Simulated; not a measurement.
# Y2Cl12Li2Cs3, r2SCAN: a self-consistent calculation at fixed positions

Program: an electronic-structure code (development build), plane waves with its own PAW datasets. The cell is a crystal's, with a point defect. It was generated, and needn't be a real material.

## Input

Lengths are in Å, energies in eV and positions fractional. Keys for the starting density, mixing and convergence are left out.

```yaml
crystal:
  lattice:
    - [-5.639383, 10.463403, 5.765757]
    - [5.135115, -0.039708, 5.340905]
    - [5.274409, 5.138715, -0.179001]
  atoms:
    - { symbol: "Y", position: [0.99823, 0.987174, 0.023773] }
    - { symbol: "Y", position: [0.489492, 0.490274, 0.995936] }
    - { symbol: Cl, position: [0.384862, 0.646364, 0.234403] }
    - { symbol: Cl, position: [0.872764, 0.121958, 0.247783] }
    - { symbol: Cl, position: [0.110065, 0.839421, 0.251989] }
    - { symbol: Cl, position: [0.630847, 0.339022, 0.251042] }
    - { symbol: Cl, position: [0.119173, 0.853823, 0.77002] }
    - { symbol: Cl, position: [0.635461, 0.38065, 0.770429] }
    - { symbol: Cl, position: [0.375015, 0.634568, 0.724402] }
    - { symbol: Cl, position: [0.877877, 0.134654, 0.730479] }
    - { symbol: Cl, position: [0.129074, 0.369719, 0.765637] }
    - { symbol: Cl, position: [0.637561, 0.846495, 0.756304] }
    - { symbol: Cl, position: [0.361433, 0.123384, 0.232223] }
    - { symbol: Cl, position: [0.862529, 0.603101, 0.244562] }
    - { symbol: Li, position: [0.246749, 0.745612, 0.50034] }
    - { symbol: Li, position: [0.741101, 0.239645, 0.512735] }
    - { symbol: Cs, position: [0.112844, 0.371219, 0.269472] }
    - { symbol: Cs, position: [0.395058, 0.114385, 0.728304] }
    - { symbol: Cs, position: [0.864866, 0.606579, 0.770585] }
kpoints:
  mp_grid: { grid: [2, 3, 3], shift: [0.0, 0.0, 0.5] }
magnetization:
  spin_polarized: false
scf:
  occupations: { method: gaussian, width: 0.0127 }
  lower_state_search: "off"
hamiltonian:
  pseudopotentials: { kind: paw }
  xc: r2scan
basis:
  ecutwfc: 500
```

## Result

- Free energy: -38231.5196 eV per cell, -2012.1852 eV per atom (its zero depends on the PAW datasets)
- Energy extrapolated to zero smearing: -38231.5178 eV per cell
- Valence electrons: 139
- k-points at the start of the run: 10
- Spin: not polarised

Electrons near each atom are the smooth valence density's integral over a sphere (radii in Å: Y 1.40, Cl 1.28, Li 1.40, Cs 1.40). The spheres may overlap, only waves up to 11 Å⁻¹ are summed, and the values aren't ionic charges.

| Atom | Electrons |
|---|---|
| Y 1 | 8.79 |
| Y 2 | 8.68 |
| Cl 3 | 6.22 |
| Cl 4 | 6.22 |
| Cl 5 | 6.32 |
| Cl 6 | 6.16 |
| Cl 7 | 6.23 |
| Cl 8 | 6.19 |
| Cl 9 | 6.25 |
| Cl 10 | 6.20 |
| Cl 11 | 6.21 |
| Cl 12 | 6.15 |
| Cl 13 | 6.22 |
| Cl 14 | 6.17 |
| Li 15 | 2.41 |
| Li 16 | 2.45 |
| Cs 17 | 6.67 |
| Cs 18 | 6.67 |
| Cs 19 | 6.68 |

Long-wave Fourier components of the smooth valence density, as its integral over the cell times exp(-iG·r), in electrons:

| h k l | d, Å | Re | Im |
|---|---|---|---|
| 1 0 0 | 12.753 | 6.27 | -3.15 |
| 0 1 0 | 6.477 | -6.04 | -3.65 |
| 2 0 0 | 6.376 | 12.2 | 7.57 |
| 1 0 1 | 6.305 | -4.54 | -6.24 |
| 0 1 1 | 6.272 | -6.63 | 2.82 |
| 0 0 1 | 6.258 | 13.7 | 5.51 |
| 1 -1 0 | 6.061 | 8.24 | -6.72 |
| 1 1 1 | 5.997 | 13.0 | -5.81 |
| 1 1 0 | 5.526 | 25.0 | -0.08 |
| 1 -1 -1 | 5.320 | 25.3 | -4.30 |
| 2 0 1 | 5.194 | 24.5 | -2.00 |
| 1 0 -1 | 5.115 | 4.75 | 6.38 |
| 2 1 1 | 4.852 | 5.29 | 5.04 |
| 2 -1 0 | 4.828 | 4.85 | 3.83 |

This state isn't known to be the ground state.
